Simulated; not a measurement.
# Yb4Sb4Cd4, PBE: a self-consistent calculation at fixed positions

Program: an electronic-structure code (development build), plane waves with its own PAW datasets. The cell is a known structure type with other elements put in, then strained and with its atoms displaced. It was generated, and needn't be a real material.

## Input

Lengths are in Å, energies in eV and positions fractional. Keys for the starting density, mixing and convergence are left out.

```yaml
crystal:
  lattice:
    - [7.783086, 0.186081, -0.104543]
    - [0.111392, 4.623069, 0.023674]
    - [-0.11417, 0.043189, 8.339958]
  atoms:
    - { symbol: Yb, position: [0.008787, 0.251951, 0.720314] }
    - { symbol: Yb, position: [0.484347, 0.724962, 0.211478] }
    - { symbol: Yb, position: [0.516062, 0.278989, 0.795533] }
    - { symbol: Yb, position: [0.974429, 0.773389, 0.317332] }
    - { symbol: Sb, position: [0.254944, 0.23446, 0.406885] }
    - { symbol: Sb, position: [0.216207, 0.760888, 0.89497] }
    - { symbol: Sb, position: [0.786253, 0.262934, 0.094145] }
    - { symbol: Sb, position: [0.760243, 0.717381, 0.60884] }
    - { symbol: Cd, position: [0.146804, 0.255645, 0.073214] }
    - { symbol: Cd, position: [0.340497, 0.753484, 0.566747] }
    - { symbol: Cd, position: [0.635532, 0.255766, 0.415423] }
    - { symbol: Cd, position: [0.864037, 0.738434, 0.913607] }
kpoints:
  mp_grid: { grid: [3, 4, 2], shift: [0.5, 0.0, 0.0] }
magnetization:
  spin_polarized: false
scf:
  occupations: { method: fermi_dirac }
  lower_state_search: "off"
hamiltonian:
  pseudopotentials: { kind: paw }
  xc: pbe
basis:
  ecutwfc: 420
```

## Result

- Free energy: -114139.6837 eV per cell, -9511.6403 eV per atom (its zero depends on the PAW datasets)
- Energy extrapolated to zero smearing: -114139.5146 eV per cell
- Valence electrons: 236
- k-points at the start of the run: 14
- Spin: not polarised

Electrons near each atom are the smooth valence density's integral over a sphere (radii in Å: Yb 1.40, Sb 1.40, Cd 1.40). The spheres may overlap, only waves up to 11 Å⁻¹ are summed, and the values aren't ionic charges.

| Atom | Electrons |
|---|---|
| Yb 1 | 22.13 |
| Yb 2 | 22.04 |
| Yb 3 | 22.01 |
| Yb 4 | 22.06 |
| Sb 5 | 13.26 |
| Sb 6 | 13.27 |
| Sb 7 | 13.25 |
| Sb 8 | 13.28 |
| Cd 9 | 18.91 |
| Cd 10 | 18.91 |
| Cd 11 | 18.85 |
| Cd 12 | 19.01 |

Long-wave Fourier components of the smooth valence density, as its integral over the cell times exp(-iG·r), in electrons:

| h k l | d, Å | Re | Im |
|---|---|---|---|
| 0 0 1 | 8.337 | -1.97 | 2.71 |
| 1 0 0 | 7.774 | 7.53 | -0.14 |
| 1 0 -1 | 5.765 | 19.7 | -5.00 |
| 1 0 1 | 5.609 | 18.2 | 7.07 |
| 0 1 0 | 4.619 | -7.53 | -0.33 |
| 0 0 2 | 4.169 | -14.7 | 12.2 |
| 0 1 1 | 4.060 | 13.4 | -10.3 |
| 1 1 0 | 4.058 | 7.98 | -2.60 |
| 0 1 -1 | 4.021 | -20.1 | -1.98 |
| 1 -1 0 | 3.889 | 7.57 | -8.52 |
| 2 0 0 | 3.887 | 17.3 | 5.23 |
| 1 0 -2 | 3.717 | 8.49 | -9.99 |
| 1 1 -1 | 3.655 | -5.56 | -1.54 |
| 1 1 1 | 3.642 | -9.10 | -5.86 |

This state isn't known to be the ground state.
